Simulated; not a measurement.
# Pt6B2Pr2, r2SCAN +U: a self-consistent calculation at fixed positions

Program: an electronic-structure code (development build), plane waves with its own PAW datasets. The cell matches entry 1511302 of the Crystallography Open Database, at 0.972 times its volume per atom.

## Input

Lengths are in Å, energies in eV and positions fractional. Keys for the starting density, mixing and convergence are left out.

```yaml
crystal:
  lattice:
    - [3.95777301, 0.0, 5.0138396]
    - [0.0, 3.95777301, 0.0]
    - [3.95777301, 0.0, -5.0138396]
  atoms:
    - { symbol: Pt, position: [0.25, 0.5, 0.75] }
    - { symbol: Pt, position: [0.75, 0.5, 0.25] }
    - { symbol: Pt, position: [0.0, 0.0, 0.5] }
    - { symbol: Pt, position: [0.5, 0.0, 0.0] }
    - { symbol: B, position: [0.0825, 0.5, 0.4175] }
    - { symbol: B, position: [0.5825, 0.5, 0.9175] }
    - { symbol: Pr, position: [0.0, 0.0, 0.0], spin: 2.0 }
    - { symbol: Pr, position: [0.5, 0.0, 0.5], spin: 2.0 }
    - { symbol: Pt, position: [0.3038, 0.5, 0.1962] }
    - { symbol: Pt, position: [0.8038, 0.5, 0.6962] }
kpoints:
  mp_grid: { grid: [3, 5, 3], shift: [0.5, 0.5, 0.5] }
magnetization:
  spin_polarized: true
scf:
  occupations: { method: fermi_dirac }
hamiltonian:
  pseudopotentials: { kind: paw }
  xc: r2scan
  hubbard:
    projectors: all-electron-ortho-atomic
    sites: [{ species: Pr, l: f, u_eff: 4.08 }]
basis:
  ecutwfc: 500
```

## Result

- Free energy: -89439.5359 eV per cell, -8943.9536 eV per atom (its zero depends on the PAW datasets)
- Energy extrapolated to zero smearing: -89439.5017 eV per cell
- Valence electrons: 140
- k-points at the start of the run: 23 (the crystal's symmetry wasn't imposed)
- Spin: collinear
- Total spin moment of the cell: about 4.1 μB

Electrons near each atom are the smooth valence density's integral over a sphere (radii in Å: Pt 1.40, B 1.15, Pr 1.40). The spheres may overlap, only waves up to 11 Å⁻¹ are summed, and the values aren't ionic charges. The spin moments are the program's own, from other spheres that don't overlap.

| Atom | Electrons | Spin moment, μB |
|---|---|---|
| Pt 1 | 17.30 | -0.01 |
| Pt 2 | 17.30 | -0.01 |
| Pt 3 | 17.30 | -0.01 |
| Pt 4 | 17.30 | -0.01 |
| B 5 | 3.18 | 0.00 |
| B 6 | 3.18 | 0.00 |
| Pr 7 | 10.51 | 2.00 |
| Pr 8 | 10.51 | 2.00 |
| Pt 9 | 17.33 | -0.02 |
| Pt 10 | 17.33 | -0.02 |

Long-wave Fourier components of the smooth valence density, as its integral over the cell times exp(-iG·r), in electrons:

| h k l | d, Å | Re | Im |
|---|---|---|---|
| 1 0 -1 | 5.014 | -20.0 | -14.7 |
| 0 1 0 | 3.958 | -15.1 | 0.00 |
| 1 0 1 | 3.958 | -15.0 | 0.00 |
| 0 0 2 | 3.107 | -4.61 | -11.5 |
| 1 1 -1 | 3.107 | -4.62 | 11.5 |
| 1 -1 -1 | 3.107 | -4.62 | 11.5 |
| 2 0 0 | 3.107 | -4.62 | 11.5 |
| 1 1 1 | 2.799 | -7.83 | 0.00 |
| 1 -1 1 | 2.799 | -7.83 | 0.00 |
| 2 0 -2 | 2.507 | 47.1 | -19.3 |
| 0 1 2 | 2.444 | 55.2 | 9.28 |
| 0 1 -2 | 2.444 | 55.2 | -9.28 |
| 2 1 0 | 2.444 | 55.2 | -9.28 |
| 2 -1 0 | 2.444 | 55.2 | -9.28 |

This state isn't known to be the ground state. An open f shell has many self-consistent states, and a run often ends in a higher one.
